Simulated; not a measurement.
# V2Al4N8, PBEsol: a self-consistent calculation at fixed positions

Program: an electronic-structure code (development build), plane waves with its own PAW datasets. The cell is a known structure type with other elements put in, at an estimated volume. It was generated, and needn't be a real material.

## Input

Lengths are in Å, energies in eV and positions fractional. Keys for the starting density, mixing and convergence are left out.

```yaml
crystal:
  lattice:
    - [0.0, 4.05682609, 4.05682609]
    - [4.05682609, 0.0, 4.05682609]
    - [4.05682609, 4.05682609, 0.0]
  atoms:
    - { symbol: V, position: [0.125, 0.125, 0.125] }
    - { symbol: V, position: [0.875, 0.875, 0.875] }
    - { symbol: Al, position: [0.5, 0.5, 0.5] }
    - { symbol: Al, position: [0.0, 0.5, 0.5] }
    - { symbol: Al, position: [0.5, 0.5, 0.0] }
    - { symbol: Al, position: [0.5, 0.0, 0.5] }
    - { symbol: "N", position: [0.2643, 0.2643, 0.2643] }
    - { symbol: "N", position: [0.2929, 0.7357, 0.7357] }
    - { symbol: "N", position: [0.2643, 0.2643, 0.7071] }
    - { symbol: "N", position: [0.7357, 0.2929, 0.7357] }
    - { symbol: "N", position: [0.7071, 0.2643, 0.2643] }
    - { symbol: "N", position: [0.7357, 0.7357, 0.7357] }
    - { symbol: "N", position: [0.2643, 0.7071, 0.2643] }
    - { symbol: "N", position: [0.7357, 0.7357, 0.2929] }
kpoints:
  mp_grid: { grid: [4, 4, 4], shift: [0.0, 0.0, 0.0] }
magnetization:
  spin_polarized: false
scf:
  occupations: { method: cold, width: 0.0839 }
  lower_state_search: "off"
hamiltonian:
  pseudopotentials: { kind: paw }
  xc: pbesol
basis:
  ecutwfc: 420
```

## Result

- Free energy: -10904.7059 eV per cell, -778.9076 eV per atom (its zero depends on the PAW datasets)
- Energy extrapolated to zero smearing: -10904.7010 eV per cell
- Valence electrons: 78
- k-points at the start of the run: 8
- Spin: not polarised

Electrons near each atom are the smooth valence density's integral over a sphere (radii in Å: V 1.40, Al 1.40, N 1.02). The spheres may overlap, only waves up to 11 Å⁻¹ are summed, and the values aren't ionic charges.

| Atom | Electrons |
|---|---|
| V 1 | 12.72 |
| V 2 | 12.72 |
| Al 3 | 4.03 |
| Al 4 | 4.03 |
| Al 5 | 4.03 |
| Al 6 | 4.03 |
| N 7 | 5.02 |
| N 8 | 5.02 |
| N 9 | 5.02 |
| N 10 | 5.02 |
| N 11 | 5.02 |
| N 12 | 5.02 |
| N 13 | 5.02 |
| N 14 | 5.02 |

Long-wave Fourier components of the smooth valence density, as its integral over the cell times exp(-iG·r), in electrons:

| h k l | d, Å | Re | Im |
|---|---|---|---|
| 0 0 1 | 4.684 | 7.06 | 0.00 |
| 0 1 0 | 4.684 | 7.06 | 0.00 |
| 1 0 0 | 4.684 | 7.06 | 0.00 |
| 1 1 1 | 4.684 | -7.06 | 0.00 |
| 0 1 -1 | 2.869 | 16.7 | 0.00 |
| 1 0 -1 | 2.869 | 16.7 | 0.00 |
| 1 1 2 | 2.869 | -16.7 | 0.00 |
| 1 2 1 | 2.869 | -16.7 | 0.00 |
| 1 -1 0 | 2.869 | 16.7 | 0.00 |
| 2 1 1 | 2.869 | -16.7 | 0.00 |
| 0 1 2 | 2.446 | -9.13 | 0.00 |
| 0 2 1 | 2.446 | -9.13 | 0.00 |
| 1 0 2 | 2.446 | -9.13 | 0.00 |
| 1 1 -1 | 2.446 | 9.13 | 0.00 |

This state isn't known to be the ground state.
